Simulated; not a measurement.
# NiV2Se4, LDA: a self-consistent calculation at fixed positions

Program: an electronic-structure code (development build), plane waves with its own PAW datasets. The cell matches entry 1008112 of the Crystallography Open Database, at 0.976 times its volume per atom.

## Input

Lengths are in Å, energies in eV and positions fractional. Keys for the starting density, mixing and convergence are left out.

```yaml
crystal:
  lattice:
    - [3.04572809, 1.7043581, 0.0]
    - [3.04572809, -1.7043581, 0.0]
    - [0.29985198, 0.0, -11.4510252]
  atoms:
    - { symbol: Ni, position: [0.0, 0.0, 0.0], spin: 2, spin_axis: [-0.13744, 0.84584, -0.51543] }
    - { symbol: V, position: [0.9543, 0.9543, 0.7408], spin: 2, spin_axis: [0.04121, -0.7951, -0.60508] }
    - { symbol: V, position: [0.0457, 0.0457, 0.2592], spin: 2, spin_axis: [0.40266, -0.91131, 0.08586] }
    - { symbol: Se, position: [0.3355, 0.3355, 0.6375] }
    - { symbol: Se, position: [0.6645, 0.6645, 0.3625] }
    - { symbol: Se, position: [0.338, 0.338, 0.1108] }
    - { symbol: Se, position: [0.662, 0.662, 0.8892] }
kpoints:
  mp_grid: { grid: [6, 6, 2], shift: [0.5, 0.5, 0.0] }
magnetization:
  noncollinear: true
  spin_orbit: false
scf:
  occupations: { method: fermi_dirac }
hamiltonian:
  pseudopotentials: { kind: paw }
  xc: lda
basis:
  ecutwfc: 420
```

## Result

- Free energy: -33029.9009 eV per cell, -4718.5573 eV per atom (its zero depends on the PAW datasets)
- Energy extrapolated to zero smearing: -33029.7747 eV per cell
- Valence electrons: 108
- k-points at the start of the run: 42
- Spin: spinor wavefunctions
- Total spin moment of the cell: about (0.0, 0.0, 0.0) μB

Electrons near each atom are the smooth valence density's integral over a sphere (radii in Å: Ni 1.38, V 1.40, Se 1.40). The spheres may overlap, only waves up to 11 Å⁻¹ are summed, and the values aren't ionic charges. The spin moments are the program's own, under a smooth weight round each atom that overlaps its neighbours', so an atom can show some of a neighbour's spin and they needn't add up to the total.

| Atom | Electrons | Spin moment (x, y, z), μB |
|---|---|---|
| Ni 1 | 18.16 | 0.00, 0.00, 0.00 |
| V 2 | 12.69 | 0.00, 0.01, 0.00 |
| V 3 | 12.69 | 0.00, 0.01, 0.00 |
| Se 4 | 15.37 | 0.00, 0.00, 0.00 |
| Se 5 | 15.37 | 0.00, 0.00, 0.00 |
| Se 6 | 15.34 | 0.00, 0.00, 0.00 |
| Se 7 | 15.34 | 0.00, 0.00, 0.00 |

Long-wave Fourier components of the smooth valence density, as its integral over the cell times exp(-iG·r), in electrons:

| h k l | d, Å | Re | Im |
|---|---|---|---|
| 0 0 1 | 11.451 | 19.8 | 0.00 |
| 0 0 2 | 5.726 | -5.28 | 0.00 |
| 0 0 3 | 3.817 | 27.3 | 0.00 |
| 1 1 0 | 3.045 | 7.55 | 0.00 |
| 0 1 0 | 2.974 | 7.04 | 0.00 |
| 1 0 0 | 2.974 | 7.04 | 0.00 |
| 1 1 1 | 2.962 | 0.77 | 0.00 |
| 1 1 -1 | 2.924 | 23.0 | 0.00 |
| 0 1 1 | 2.888 | 8.63 | 0.00 |
| 1 0 1 | 2.888 | 8.63 | 0.00 |
| 0 1 -1 | 2.870 | 13.3 | 0.00 |
| 1 0 -1 | 2.870 | 13.3 | 0.00 |
| 0 0 4 | 2.863 | -10.8 | 0.00 |
| 1 1 2 | 2.718 | 36.6 | 0.00 |

A later search on this cell and these settings reached a state 2.0 meV per atom lower, so the state above isn't the ground state.
